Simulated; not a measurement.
# Rh4S8, a composed functional: a self-consistent calculation at fixed positions

Program: an electronic-structure code (development build), plane waves with its own PAW datasets. The cell is a known structure type with other elements put in, then strained and with its atoms displaced. It was generated, and needn't be a real material.

## Input

Lengths are in Å, energies in eV and positions fractional. Keys for the starting density, mixing and convergence are left out.

```yaml
crystal:
  lattice:
    - [5.677341, -0.016711, -0.000124]
    - [-0.016711, 5.666878, -0.022346]
    - [-0.000124, -0.022346, 5.691083]
  atoms:
    - { symbol: Rh, position: [0.995952, 0.01163, 0.005797] }
    - { symbol: Rh, position: [0.511787, 0.008793, 0.490161] }
    - { symbol: Rh, position: [0.494628, 0.507103, 0.996556] }
    - { symbol: Rh, position: [0.010794, 0.510265, 0.490381] }
    - { symbol: S, position: [0.392958, 0.384986, 0.390664] }
    - { symbol: S, position: [0.124252, 0.624545, 0.870134] }
    - { symbol: S, position: [0.886583, 0.13878, 0.618295] }
    - { symbol: S, position: [0.622566, 0.870532, 0.120971] }
    - { symbol: S, position: [0.613149, 0.603883, 0.620957] }
    - { symbol: S, position: [0.867779, 0.380288, 0.095969] }
    - { symbol: S, position: [0.112108, 0.888549, 0.39345] }
    - { symbol: S, position: [0.363893, 0.112524, 0.891993] }
kpoints:
  mp_grid: { grid: [3, 3, 3], shift: [0.5, 0.5, 0.0] }
magnetization:
  spin_polarized: false
scf:
  occupations: { method: cold, width: 0.1344 }
  lower_state_search: "off"
hamiltonian:
  pseudopotentials: { kind: paw }
  xc:
    exchange: { pbe: { weight: 1.0, kappa: 0.673, mu: 0.1418 } }
    correlation: lyp
basis:
  ecutwfc: 420
```

## Result

- Free energy: -32459.2326 eV per cell, -2704.9361 eV per atom (its zero depends on the PAW datasets)
- Energy extrapolated to zero smearing: -32459.2310 eV per cell
- Valence electrons: 116
- k-points at the start of the run: 14
- Spin: not polarised

Electrons near each atom are the smooth valence density's integral over a sphere (radii in Å: Rh 1.40, S 1.32). The spheres may overlap, only waves up to 11 Å⁻¹ are summed, and the values aren't ionic charges.

| Atom | Electrons |
|---|---|
| Rh 1 | 16.67 |
| Rh 2 | 16.52 |
| Rh 3 | 16.70 |
| Rh 4 | 16.61 |
| S 5 | 5.57 |
| S 6 | 5.48 |
| S 7 | 5.50 |
| S 8 | 5.54 |
| S 9 | 5.52 |
| S 10 | 5.52 |
| S 11 | 5.50 |
| S 12 | 5.46 |

Long-wave Fourier components of the smooth valence density, as its integral over the cell times exp(-iG·r), in electrons:

| h k l | d, Å | Re | Im |
|---|---|---|---|
| 0 0 1 | 5.691 | 0.03 | -1.04 |
| 1 0 0 | 5.677 | -0.04 | 0.02 |
| 0 1 0 | 5.667 | -0.59 | -0.64 |
| 0 1 -1 | 4.031 | -0.03 | 1.32 |
| 1 -1 0 | 4.023 | 0.40 | 1.92 |
| 1 0 -1 | 4.019 | -0.78 | -0.01 |
| 1 0 1 | 4.019 | 0.82 | 0.20 |
| 0 1 1 | 4.000 | 0.56 | -1.78 |
| 1 1 0 | 3.999 | 1.55 | 1.33 |
| 1 -1 1 | 3.293 | 36.6 | 2.31 |
| 1 1 -1 | 3.281 | 35.3 | -5.91 |
| 1 -1 -1 | 3.276 | 36.5 | 1.22 |
| 1 1 1 | 3.263 | 36.5 | -2.67 |
| 0 0 2 | 2.845 | 43.2 | 2.20 |

This state isn't known to be the ground state.
